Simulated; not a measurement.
# Cs3Cl6Sc, BLYP with spin-orbit coupling: a self-consistent calculation at fixed positions

Program: an electronic-structure code (development build), plane waves with its own PAW datasets. The cell matches entry 7700432 of the Crystallography Open Database, at 1.023 times its volume per atom.

## Input

Lengths are in Å, energies in eV and positions fractional. Keys for the starting density, mixing and convergence are left out.

```yaml
crystal:
  lattice:
    - [0.0, 5.605068, 5.605068]
    - [5.605068, 0.0, 5.605068]
    - [5.605068, 5.605068, 0.0]
  atoms:
    - { symbol: Cs, position: [0.25, 0.25, 0.25] }
    - { symbol: Cs, position: [0.75, 0.75, 0.75] }
    - { symbol: Cs, position: [0.5, 0.5, 0.5] }
    - { symbol: Cl, position: [0.238, 0.762, 0.762] }
    - { symbol: Cl, position: [0.762, 0.238, 0.762] }
    - { symbol: Cl, position: [0.762, 0.238, 0.238] }
    - { symbol: Cl, position: [0.238, 0.762, 0.238] }
    - { symbol: Cl, position: [0.762, 0.762, 0.238] }
    - { symbol: Cl, position: [0.238, 0.238, 0.762] }
    - { symbol: Sc, position: [0.0, 0.0, 0.0] }
kpoints:
  mp_grid: { grid: [3, 3, 3], shift: [0.0, 0.0, 0.0] }
magnetization:
  noncollinear: true
  spin_orbit: true
scf:
  occupations: { method: fermi_dirac }
hamiltonian:
  pseudopotentials: { kind: paw_fr }
  xc: blyp
basis:
  ecutwfc: 420
```

## Result

- Free energy: -25750.5113 eV per cell, -2575.0511 eV per atom (its zero depends on the PAW datasets)
- Energy extrapolated to zero smearing: -25750.5113 eV per cell
- Valence electrons: 80
- k-points at the start of the run: 4
- Spin: spinor wavefunctions, with every site's spin moment under 0.01 μB

Electrons near each atom are the smooth valence density's integral over a sphere (radii in Å: Cs 1.40, Cl 1.28, Sc 1.40). The spheres may overlap, only waves up to 11 Å⁻¹ are summed, and the values aren't ionic charges.

| Atom | Electrons |
|---|---|
| Cs 1 | 6.65 |
| Cs 2 | 6.65 |
| Cs 3 | 6.82 |
| Cl 4 | 6.22 |
| Cl 5 | 6.22 |
| Cl 6 | 6.22 |
| Cl 7 | 6.22 |
| Cl 8 | 6.22 |
| Cl 9 | 6.22 |
| Sc 10 | 9.22 |

Long-wave Fourier components of the smooth valence density, as its integral over the cell times exp(-iG·r), in electrons:

| h k l | d, Å | Re | Im |
|---|---|---|---|
| 0 0 1 | 6.472 | 5.15 | 0.00 |
| 0 1 0 | 6.472 | 5.15 | 0.00 |
| 1 0 0 | 6.472 | 5.15 | 0.00 |
| 1 1 1 | 6.472 | 5.15 | 0.00 |
| 0 1 1 | 5.605 | 14.5 | 0.00 |
| 1 0 1 | 5.605 | 14.5 | 0.00 |
| 1 1 0 | 5.605 | 14.5 | 0.00 |
| 1 2 1 | 3.963 | 11.9 | 0.00 |
| 2 1 1 | 3.963 | 11.9 | 0.00 |
| 0 1 -1 | 3.963 | 11.9 | 0.00 |
| 1 0 -1 | 3.963 | 11.9 | 0.00 |
| 1 1 2 | 3.963 | 11.9 | 0.00 |
| 1 -1 0 | 3.963 | 11.9 | 0.00 |
| 0 1 2 | 3.380 | 2.36 | 0.00 |

This state isn't known to be the ground state.
